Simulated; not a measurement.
# Cs4Y2Cl12Na2, r2SCAN: a self-consistent calculation at fixed positions

Program: an electronic-structure code (development build), plane waves with its own PAW datasets. The cell is strained, with displaced atoms. It was generated, and needn't be a real material.

## Input

Lengths are in Å, energies in eV and positions fractional. Keys for the starting density, mixing and convergence are left out.

```yaml
crystal:
  lattice:
    - [-5.040394, 10.465005, 5.490822]
    - [5.290719, 0.058169, 5.624808]
    - [5.352057, 5.389918, -0.003168]
  atoms:
    - { symbol: Cs, position: [0.118708, 0.371699, 0.257834] }
    - { symbol: Cs, position: [0.618144, 0.880812, 0.25176] }
    - { symbol: Cs, position: [0.378711, 0.108859, 0.757798] }
    - { symbol: Cs, position: [0.880536, 0.627972, 0.736212] }
    - { symbol: "Y", position: [0.010835, 0.997947, 0.989007] }
    - { symbol: "Y", position: [0.503186, 0.508525, 0.991959] }
    - { symbol: Cl, position: [0.380764, 0.623296, 0.231122] }
    - { symbol: Cl, position: [0.886733, 0.115764, 0.235904] }
    - { symbol: Cl, position: [0.127022, 0.88717, 0.237699] }
    - { symbol: Cl, position: [0.611755, 0.375284, 0.264583] }
    - { symbol: Cl, position: [0.124119, 0.875052, 0.768535] }
    - { symbol: Cl, position: [0.634826, 0.383582, 0.748933] }
    - { symbol: Cl, position: [0.383451, 0.619313, 0.75089] }
    - { symbol: Cl, position: [0.87436, 0.128426, 0.748281] }
    - { symbol: Cl, position: [0.121104, 0.371732, 0.756405] }
    - { symbol: Cl, position: [0.621382, 0.861806, 0.750071] }
    - { symbol: Cl, position: [0.37411, 0.125033, 0.25201] }
    - { symbol: Cl, position: [0.878892, 0.660905, 0.233431] }
    - { symbol: Na, position: [0.249918, 0.745766, 0.496775] }
    - { symbol: Na, position: [0.751416, 0.25187, 0.505244] }
kpoints:
  mp_grid: { grid: [2, 3, 3], shift: [0.5, 0.5, 0.5] }
magnetization:
  spin_polarized: false
scf:
  occupations: { method: fermi_dirac }
  lower_state_search: "off"
hamiltonian:
  pseudopotentials: { kind: paw }
  xc: r2scan
basis:
  ecutwfc: 500
```

## Result

- Free energy: -46491.4961 eV per cell, -2324.5748 eV per atom (its zero depends on the PAW datasets)
- Energy extrapolated to zero smearing: -46491.4961 eV per cell
- Valence electrons: 160
- k-points at the start of the run: 9
- Spin: not polarised

Electrons near each atom are the smooth valence density's integral over a sphere (radii in Å: Cs 1.40, Y 1.40, Cl 1.28, Na 1.40). The spheres may overlap, only waves up to 11 Å⁻¹ are summed, and the values aren't ionic charges.

| Atom | Electrons |
|---|---|
| Cs 1 | 6.67 |
| Cs 2 | 6.67 |
| Cs 3 | 6.67 |
| Cs 4 | 6.67 |
| Y 5 | 8.90 |
| Y 6 | 8.82 |
| Cl 7 | 6.29 |
| Cl 8 | 6.27 |
| Cl 9 | 6.28 |
| Cl 10 | 6.26 |
| Cl 11 | 6.32 |
| Cl 12 | 6.27 |
| Cl 13 | 6.28 |
| Cl 14 | 6.26 |
| Cl 15 | 6.25 |
| Cl 16 | 6.25 |
| Cl 17 | 6.23 |
| Cl 18 | 6.25 |
| Na 19 | 8.27 |
| Na 20 | 8.28 |

Long-wave Fourier components of the smooth valence density, as the integral over the cell of the density times exp(-iG·r), in electrons:

| h k l | d, Å | Re | Im |
|---|---|---|---|
| 1 0 0 | 12.165 | 0.05 | -0.75 |
| 0 1 0 | 6.694 | 1.42 | 1.84 |
| 1 0 1 | 6.490 | -0.84 | -1.62 |
| 0 1 1 | 6.453 | 1.77 | 0.01 |
| 0 0 1 | 6.286 | 3.21 | 1.15 |
| 1 1 1 | 6.281 | 5.68 | -0.08 |
| 1 -1 0 | 6.181 | 3.55 | -0.11 |
| 2 0 0 | 6.082 | 5.79 | -1.24 |
| 1 1 0 | 5.592 | 31.0 | -2.20 |
| 2 0 1 | 5.294 | 30.6 | -1.78 |
| 1 -1 -1 | 5.256 | 30.7 | 1.40 |
| 2 1 1 | 4.988 | -1.79 | 1.02 |
| 1 0 -1 | 4.975 | 2.41 | -2.12 |
| 2 -1 0 | 4.792 | 0.72 | -0.26 |

This state isn't known to be the ground state.
